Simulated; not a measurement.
# Lu4In4Rh4, PBE: a self-consistent calculation at fixed positions

Program: an electronic-structure code (development build), plane waves with its own PAW datasets. The cell matches entry 1534746 of the Crystallography Open Database, at 0.990 times its volume per atom.

## Input

Lengths are in Å, energies in eV and positions fractional. Keys for the starting density, mixing and convergence are left out.

```yaml
crystal:
  lattice:
    - [6.879312, 0.0, 0.0]
    - [0.0, 4.117023, 0.0]
    - [0.0, 0.0, 8.452893]
  atoms:
    - { symbol: Lu, position: [0.03837, 0.25, 0.82488] }
    - { symbol: Lu, position: [0.46163, 0.75, 0.32488] }
    - { symbol: Lu, position: [0.53837, 0.25, 0.67512] }
    - { symbol: Lu, position: [0.96163, 0.75, 0.17512] }
    - { symbol: In, position: [0.14215, 0.25, 0.44103] }
    - { symbol: In, position: [0.35785, 0.75, 0.94103] }
    - { symbol: In, position: [0.64215, 0.25, 0.05897] }
    - { symbol: In, position: [0.85785, 0.75, 0.55897] }
    - { symbol: Rh, position: [0.74589, 0.25, 0.36541] }
    - { symbol: Rh, position: [0.75411, 0.75, 0.86541] }
    - { symbol: Rh, position: [0.24589, 0.25, 0.13459] }
    - { symbol: Rh, position: [0.25411, 0.75, 0.63459] }
kpoints:
  mp_grid: { grid: [3, 5, 2], shift: [0.0, 0.5, 0.5] }
magnetization:
  spin_polarized: false
scf:
  occupations: { method: fermi_dirac }
  lower_state_search: "off"
hamiltonian:
  pseudopotentials: { kind: paw }
  xc: pbe
basis:
  ecutwfc: 420
```

## Result

- Free energy: -106941.0652 eV per cell, -8911.7554 eV per atom (its zero depends on the PAW datasets)
- Energy extrapolated to zero smearing: -106940.9596 eV per cell
- Valence electrons: 220
- k-points at the start of the run: 6
- Spin: not polarised

Electrons near each atom are the smooth valence density's integral over a sphere (radii in Å: Lu 1.40, In 1.40, Rh 1.40). The spheres may overlap, only waves up to 11 Å⁻¹ are summed, and the values aren't ionic charges.

| Atom | Electrons |
|---|---|
| Lu 1 | 22.91 |
| Lu 2 | 22.91 |
| Lu 3 | 22.91 |
| Lu 4 | 22.91 |
| In 5 | 11.70 |
| In 6 | 11.70 |
| In 7 | 11.70 |
| In 8 | 11.70 |
| Rh 9 | 16.39 |
| Rh 10 | 16.39 |
| Rh 11 | 16.39 |
| Rh 12 | 16.39 |

Long-wave Fourier components of the smooth valence density, as its integral over the cell times exp(-iG·r), in electrons:

| h k l | d, Å | Re | Im |
|---|---|---|---|
| 1 0 1 | 5.336 | 14.3 | 0.00 |
| 1 0 -1 | 5.336 | 14.3 | 0.00 |
| 0 0 2 | 4.226 | -25.6 | 0.00 |
| 0 1 1 | 3.701 | 17.8 | 0.00 |
| 0 1 -1 | 3.701 | -17.8 | 0.00 |
| 1 0 2 | 3.601 | -15.9 | 0.00 |
| 1 0 -2 | 3.601 | 15.9 | 0.00 |
| 2 0 0 | 3.440 | 10.4 | 0.00 |
| 1 1 1 | 3.260 | -14.7 | 0.00 |
| 1 1 -1 | 3.260 | -14.7 | 0.00 |
| 1 -1 1 | 3.260 | 14.7 | 0.00 |
| 1 -1 -1 | 3.260 | 14.7 | 0.00 |
| 2 0 1 | 3.186 | 16.3 | 0.00 |
| 2 0 -1 | 3.186 | -16.3 | 0.00 |

This state isn't known to be the ground state.
